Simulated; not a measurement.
# RuTiO3, r2SCAN0: a self-consistent calculation at fixed positions

Program: an electronic-structure code (development build), plane waves with its own PAW datasets. The cell is a known structure type with other elements put in, then strained and with its atoms displaced. It was generated, and needn't be a real material.

## Input

Lengths are in Å, energies in eV and positions fractional. Keys for the starting density, mixing and convergence are left out.

```yaml
crystal:
  lattice:
    - [3.428691, -0.00448, 0.001712]
    - [-0.00448, 3.433071, -0.010137]
    - [0.001712, -0.010137, 3.429936]
  atoms:
    - { symbol: Ru, position: [0.999241, 0.01731, 0.997769], spin: 2.0 }
    - { symbol: Ti, position: [0.495469, 0.502124, 0.515043], spin: 1.0 }
    - { symbol: O, position: [0.991943, 0.0075, 0.501729], spin: 0.0 }
    - { symbol: O, position: [0.496824, 0.979196, 0.004806], spin: 0.0 }
    - { symbol: O, position: [0.999868, 0.500308, 0.998087], spin: 0.0 }
kpoints:
  mp_grid: { grid: [5, 5, 5], shift: [0, 0, 0] }
magnetization:
  spin_polarized: true
scf:
  occupations: { method: methfessel_paxton, width: 0.2747 }
hamiltonian:
  pseudopotentials: { kind: paw }
  xc: r2scan0
basis:
  ecutwfc: 500
```

## Result

- Free energy: -10089.4605 eV per cell, -2017.8921 eV per atom (its zero depends on the PAW datasets)
- Energy extrapolated to zero smearing: -10089.4613 eV per cell
- Valence electrons: 46
- k-points at the start of the run: 63
- Spin: collinear
- Total spin moment of the cell: about 0.0 μB

Electrons near each atom are the smooth valence density's integral over a sphere (radii in Å: Ru 1.40, Ti 1.40, O 0.95). The spheres may overlap, only waves up to 11 Å⁻¹ are summed, and the values aren't ionic charges. The spin moments are the program's own, from other spheres that don't overlap.

| Atom | Electrons | Spin moment, μB |
|---|---|---|
| Ru 1 | 19.55 | -0.85 |
| Ti 2 | 10.83 | 1.47 |
| O 3 | 6.27 | -0.13 |
| O 4 | 6.26 | -0.13 |
| O 5 | 6.28 | -0.14 |

Long-wave Fourier components of the smooth valence density, as its integral over the cell times exp(-iG·r), in electrons:

| h k l | d, Å | Re | Im |
|---|---|---|---|
| 0 1 0 | 3.433 | 7.30 | -0.62 |
| 0 0 1 | 3.430 | 7.43 | 0.89 |
| 1 0 0 | 3.429 | 7.40 | -0.03 |
| 0 1 -1 | 2.434 | 9.81 | 0.38 |
| 1 -1 0 | 2.429 | 9.87 | 1.94 |
| 1 0 1 | 2.426 | 9.89 | -0.33 |
| 1 0 -1 | 2.424 | 9.85 | 0.20 |
| 1 1 0 | 2.423 | 9.88 | -1.28 |
| 0 1 1 | 2.419 | 9.78 | -0.81 |
| 1 -1 1 | 1.987 | -8.31 | 1.12 |
| 1 1 -1 | 1.982 | -8.26 | -1.77 |
| 1 -1 -1 | 1.978 | -8.24 | -0.14 |
| 1 1 1 | 1.976 | -8.26 | -0.52 |
| 0 2 0 | 1.716 | 15.6 | -0.65 |

This state isn't known to be the ground state. A hybrid can settle in a wrong state on a partly filled d or f shell, so these values are doubtful.
